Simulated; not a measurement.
# Se4Ga2W, PBE: a self-consistent calculation at fixed positions

Program: an electronic-structure code (development build), plane waves with its own PAW datasets. The cell is a known structure type with other elements put in, at an estimated volume. It was generated, and needn't be a real material.

## Input

Lengths are in Å, energies in eV and positions fractional. Keys for the starting density, mixing and convergence are left out.

```yaml
crystal:
  lattice:
    - [0.0, 5.699786, 0.0]
    - [5.699786, 0.0, 0.0]
    - [2.849893, 2.849893, -5.29613]
  atoms:
    - { symbol: Se, position: [0.405, 0.405, 0.73] }
    - { symbol: Se, position: [0.595, 0.135, 0.27] }
    - { symbol: Se, position: [0.865, 0.865, 0.73] }
    - { symbol: Se, position: [0.135, 0.595, 0.27] }
    - { symbol: Ga, position: [0.75, 0.25, 0.5] }
    - { symbol: Ga, position: [0.5, 0.5, 0.0] }
    - { symbol: W, position: [0.0, 0.0, 0.0] }
kpoints:
  mp_grid: { grid: [4, 4, 4], shift: [0.0, 0.0, 0.5] }
magnetization:
  spin_polarized: false
scf:
  occupations: { method: fermi_dirac, width: 0.0234 }
  lower_state_search: "off"
hamiltonian:
  pseudopotentials: { kind: paw }
  xc: pbe
basis:
  ecutwfc: 420
```

## Result

- Free energy: -39826.4333 eV per cell, -5689.4905 eV per atom (its zero depends on the PAW datasets)
- Energy extrapolated to zero smearing: -39826.4294 eV per cell
- Valence electrons: 104
- k-points at the start of the run: 12
- Spin: not polarised

Electrons near each atom are the smooth valence density's integral over a sphere (radii in Å: Se 1.40, Ga 1.40, W 1.40). The spheres may overlap, only waves up to 11 Å⁻¹ are summed, and the values aren't ionic charges.

| Atom | Electrons |
|---|---|
| Se 1 | 15.16 |
| Se 2 | 15.16 |
| Se 3 | 15.16 |
| Se 4 | 15.16 |
| Ga 5 | 12.32 |
| Ga 6 | 12.42 |
| W 7 | 12.21 |

Long-wave Fourier components of the smooth valence density, as its integral over the cell times exp(-iG·r), in electrons:

| h k l | d, Å | Re | Im |
|---|---|---|---|
| 0 0 1 | 5.296 | 4.11 | 0.00 |
| 0 1 0 | 5.019 | -4.78 | -11.0 |
| 0 1 1 | 5.019 | -4.78 | 11.0 |
| 1 0 0 | 5.019 | -4.78 | 11.0 |
| 1 0 1 | 5.019 | -4.78 | -11.0 |
| 1 1 1 | 4.030 | 10.2 | 0.00 |
| 1 -1 0 | 4.030 | 10.2 | 0.00 |
| 1 1 0 | 3.207 | 26.5 | 44.4 |
| 1 1 2 | 3.207 | 26.5 | -44.4 |
| 1 -1 1 | 3.207 | 26.5 | 44.4 |
| 1 -1 -1 | 3.207 | 26.5 | -44.4 |
| 0 1 2 | 3.002 | 2.75 | -8.92 |
| 0 1 -1 | 3.002 | 2.75 | 8.92 |
| 1 0 2 | 3.002 | 2.75 | 8.92 |

This state isn't known to be the ground state.
